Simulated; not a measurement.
# Hg2La, r2SCAN: a self-consistent calculation at fixed positions

Program: an electronic-structure code (development build), plane waves with its own PAW datasets. The cell is strained, with displaced atoms. It was generated, and needn't be a real material.

## Input

Lengths are in Å, energies in eV and positions fractional. Keys for the starting density, mixing and convergence are left out.

```yaml
crystal:
  lattice:
    - [4.871699, 0.247927, 0.116208]
    - [-2.221138, 4.17473, -0.117074]
    - [0.085516, -0.050109, 3.524908]
  atoms:
    - { symbol: Hg, position: [0.309162, 0.735579, 0.425055] }
    - { symbol: Hg, position: [0.688885, 0.348939, 0.48265] }
    - { symbol: La, position: [0.961307, 0.00401, 0.924731] }
kpoints:
  mp_grid: { grid: [4, 4, 5], shift: [0.5, 0.5, 0.5] }
magnetization:
  spin_polarized: false
scf:
  occupations: { method: gaussian, width: 0.087 }
  lower_state_search: "off"
hamiltonian:
  pseudopotentials: { kind: paw }
  xc: r2scan
basis:
  ecutwfc: 500
```

## Result

- Free energy: -33921.3473 eV per cell, -11307.1158 eV per atom (its zero depends on the PAW datasets)
- Energy extrapolated to zero smearing: -33921.3420 eV per cell
- Valence electrons: 51
- k-points at the start of the run: 40
- Spin: not polarised

Electrons near each atom are the smooth valence density's integral over a sphere (radii in Å: Hg 1.40, La 1.40). The spheres may overlap, only waves up to 11 Å⁻¹ are summed, and the values aren't ionic charges.

| Atom | Electrons |
|---|---|
| Hg 1 | 18.78 |
| Hg 2 | 18.79 |
| La 3 | 8.28 |

Long-wave Fourier components of the smooth valence density, as its integral over the cell times exp(-iG·r), in electrons:

| h k l | d, Å | Re | Im |
|---|---|---|---|
| 1 0 0 | 4.416 | -5.37 | 1.53 |
| 0 1 0 | 4.281 | -4.20 | 2.73 |
| 1 -1 0 | 4.046 | -16.0 | -4.49 |
| 0 0 1 | 3.521 | -22.1 | -5.61 |
| 1 0 1 | 2.793 | 6.95 | 3.58 |
| 0 1 -1 | 2.762 | 6.36 | -3.74 |
| 1 -1 1 | 2.734 | 19.0 | 12.6 |
| 1 0 -1 | 2.714 | 14.8 | -4.14 |
| 0 1 1 | 2.678 | 14.3 | 1.62 |
| 1 -1 -1 | 2.584 | 16.1 | -0.84 |
| 1 1 0 | 2.576 | 23.8 | -4.89 |
| 2 -1 0 | 2.424 | 19.5 | 6.18 |
| 1 -2 0 | 2.357 | 17.0 | 9.49 |
| 2 0 0 | 2.208 | -11.2 | 0.80 |

This state isn't known to be the ground state.
